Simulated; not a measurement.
# O6MgPd, PBE with spin-orbit coupling: a self-consistent calculation at fixed positions

Program: an electronic-structure code (development build), plane waves with its own PAW datasets. The cell is a known structure type with other elements put in, then strained and with its atoms displaced. It was generated, and needn't be a real material.

## Input

Lengths are in Å, energies in eV and positions fractional. Keys for the starting density, mixing and convergence are left out.

```yaml
crystal:
  lattice:
    - [2.373352, 3.874351, -0.023914]
    - [-2.330544, 3.849636, -0.114492]
    - [0.067456, -2.646762, 4.293134]
  atoms:
    - { symbol: O, position: [0.247716, 0.592552, 0.778419] }
    - { symbol: O, position: [0.873872, 0.205123, 0.727997] }
    - { symbol: O, position: [0.613669, 0.924421, 0.794491] }
    - { symbol: O, position: [0.769031, 0.374908, 0.256829] }
    - { symbol: O, position: [0.107876, 0.734104, 0.220514] }
    - { symbol: O, position: [0.366644, 0.092995, 0.217986] }
    - { symbol: Mg, position: [0.524305, 0.511096, 0.521947] }
    - { symbol: Pd, position: [0.984209, 0.027497, 0.009482], spin: 1, spin_axis: [0.01337, -0.52475, 0.85115] }
kpoints:
  mp_grid: { grid: [5, 5, 4], shift: [0.5, 0.5, 0.5] }
magnetization:
  noncollinear: true
  spin_orbit: true
scf:
  occupations: { method: gaussian, width: 0.1172 }
hamiltonian:
  pseudopotentials: { kind: paw_fr }
  xc: pbe
basis:
  ecutwfc: 420
```

## Result

- Free energy: -12283.9021 eV per cell, -1535.4878 eV per atom (its zero depends on the PAW datasets)
- Energy extrapolated to zero smearing: -12283.8900 eV per cell
- Valence electrons: 64
- k-points at the start of the run: 100
- Spin: spinor wavefunctions
- Total spin moment of the cell: about (1.3, 0.4, -1.4) μB

Electrons near each atom are the smooth valence density's integral over a sphere (radii in Å: O 0.95, Mg 1.40, Pd 1.40). The spheres may overlap, only waves up to 11 Å⁻¹ are summed, and the values aren't ionic charges. The spin moments are the program's own, under a smooth weight round each atom that overlaps its neighbours', so an atom can show some of a neighbour's spin and they needn't add up to the total.

| Atom | Electrons | Spin moment (x, y, z), μB |
|---|---|---|
| O 1 | 5.51 | 0.50, 0.08, -0.56 |
| O 2 | 5.69 | 0.35, 0.05, -0.42 |
| O 3 | 5.79 | -0.25, 0.04, 0.32 |
| O 4 | 5.78 | 0.34, 0.07, -0.37 |
| O 5 | 5.55 | 0.49, 0.08, -0.57 |
| O 6 | 5.75 | -0.24, 0.03, 0.28 |
| Mg 7 | 11.02 | 0.05, 0.02, -0.05 |
| Pd 8 | 20.86 | 0.11, 0.06, -0.11 |

Long-wave Fourier components of the smooth valence density, as its integral over the cell times exp(-iG·r), in electrons:

| h k l | d, Å | Re | Im |
|---|---|---|---|
| 0 0 1 | 4.243 | 9.10 | 0.19 |
| 1 0 0 | 3.864 | 6.25 | 2.52 |
| 0 1 0 | 3.756 | 6.77 | -2.78 |
| 1 1 -1 | 3.731 | 7.02 | 1.26 |
| 0 1 -1 | 3.464 | 22.3 | -0.13 |
| 1 0 -1 | 3.386 | 21.4 | 1.11 |
| 1 1 0 | 3.250 | 21.9 | -0.70 |
| 1 0 1 | 2.517 | 12.1 | -3.98 |
| 1 1 -2 | 2.499 | 14.3 | 0.94 |
| 0 1 1 | 2.429 | 15.1 | -0.61 |
| 1 -1 0 | 2.350 | 3.97 | 2.98 |
| 2 1 -1 | 2.269 | 6.68 | -1.67 |
| 1 2 -1 | 2.246 | 3.48 | -4.60 |
| 0 1 -2 | 2.198 | 3.21 | 0.18 |

This state isn't known to be the ground state.
